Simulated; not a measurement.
# Sr2O4Ir4, r2SCAN: a self-consistent calculation at fixed positions

Program: an electronic-structure code (development build), plane waves with its own PAW datasets. The cell is a known structure type with other elements put in, at an estimated volume. It was generated, and needn't be a real material.

## Input

Lengths are in Å, energies in eV and positions fractional. Keys for the starting density, mixing and convergence are left out.

```yaml
crystal:
  lattice:
    - [0.0, 4.732716, 3.033186]
    - [5.396524, 0.0, 3.033186]
    - [0.0, 4.732716, -3.033186]
  atoms:
    - { symbol: Sr, position: [0.0, 0.0, 0.0] }
    - { symbol: Sr, position: [0.25, 0.5, 0.25] }
    - { symbol: O, position: [0.323, 0.0, 0.323] }
    - { symbol: O, position: [0.677, 0.0, 0.677] }
    - { symbol: O, position: [0.927, 0.5, 0.927] }
    - { symbol: O, position: [0.573, 0.5, 0.573] }
    - { symbol: Ir, position: [0.6302, 0.7396, 0.3698], spin: 1.0 }
    - { symbol: Ir, position: [0.3698, 0.2604, 0.6302], spin: 1.0 }
    - { symbol: Ir, position: [0.6198, 0.7604, 0.8802], spin: 1.0 }
    - { symbol: Ir, position: [0.8802, 0.2396, 0.6198], spin: 1.0 }
kpoints:
  mp_grid: { grid: [4, 4, 4], shift: [0.5, 0.0, 0.5] }
magnetization:
  spin_polarized: true
scf:
  occupations: { method: fermi_dirac }
hamiltonian:
  pseudopotentials: { kind: paw }
  xc: r2scan
basis:
  ecutwfc: 500
```

## Result

- Free energy: -57167.3255 eV per cell, -5716.7326 eV per atom (its zero depends on the PAW datasets)
- Energy extrapolated to zero smearing: -57167.1694 eV per cell
- Valence electrons: 112
- k-points at the start of the run: 15
- Spin: collinear
- Total spin moment of the cell: about 3.5 μB

Electrons near each atom are the smooth valence density's integral over a sphere (radii in Å: Sr 1.40, O 0.95, Ir 1.40). The spheres may overlap, only waves up to 11 Å⁻¹ are summed, and the values aren't ionic charges. The spin moments are the program's own, from other spheres that don't overlap.

| Atom | Electrons | Spin moment, μB |
|---|---|---|
| Sr 1 | 8.11 | 0.01 |
| Sr 2 | 8.11 | 0.01 |
| O 3 | 5.65 | 0.19 |
| O 4 | 5.65 | 0.19 |
| O 5 | 5.65 | 0.19 |
| O 6 | 5.65 | 0.19 |
| Ir 7 | 16.08 | 0.49 |
| Ir 8 | 16.08 | 0.49 |
| Ir 9 | 16.08 | 0.49 |
| Ir 10 | 16.08 | 0.49 |

Long-wave Fourier components of the smooth valence density, as its integral over the cell times exp(-iG·r), in electrons:

| h k l | d, Å | Re | Im |
|---|---|---|---|
| 0 0 1 | 4.617 | -16.1 | 16.1 |
| 0 1 -1 | 4.617 | -16.1 | 16.1 |
| 1 0 0 | 4.617 | -16.1 | 16.1 |
| 1 1 0 | 4.617 | -16.1 | -16.1 |
| 1 1 1 | 3.558 | -3.60 | 0.00 |
| 1 -1 1 | 3.558 | -3.60 | 0.00 |
| 0 1 1 | 2.941 | 15.9 | 15.9 |
| 0 2 -1 | 2.941 | 15.9 | 15.9 |
| 1 2 0 | 2.941 | 15.9 | -15.9 |
| 1 -1 0 | 2.941 | 15.9 | 15.9 |
| 1 0 2 | 2.709 | -0.30 | -0.30 |
| 1 -1 2 | 2.709 | -0.30 | 0.30 |
| 2 0 1 | 2.709 | -0.30 | -0.30 |
| 2 1 1 | 2.709 | -0.30 | 0.30 |

This state isn't known to be the ground state.
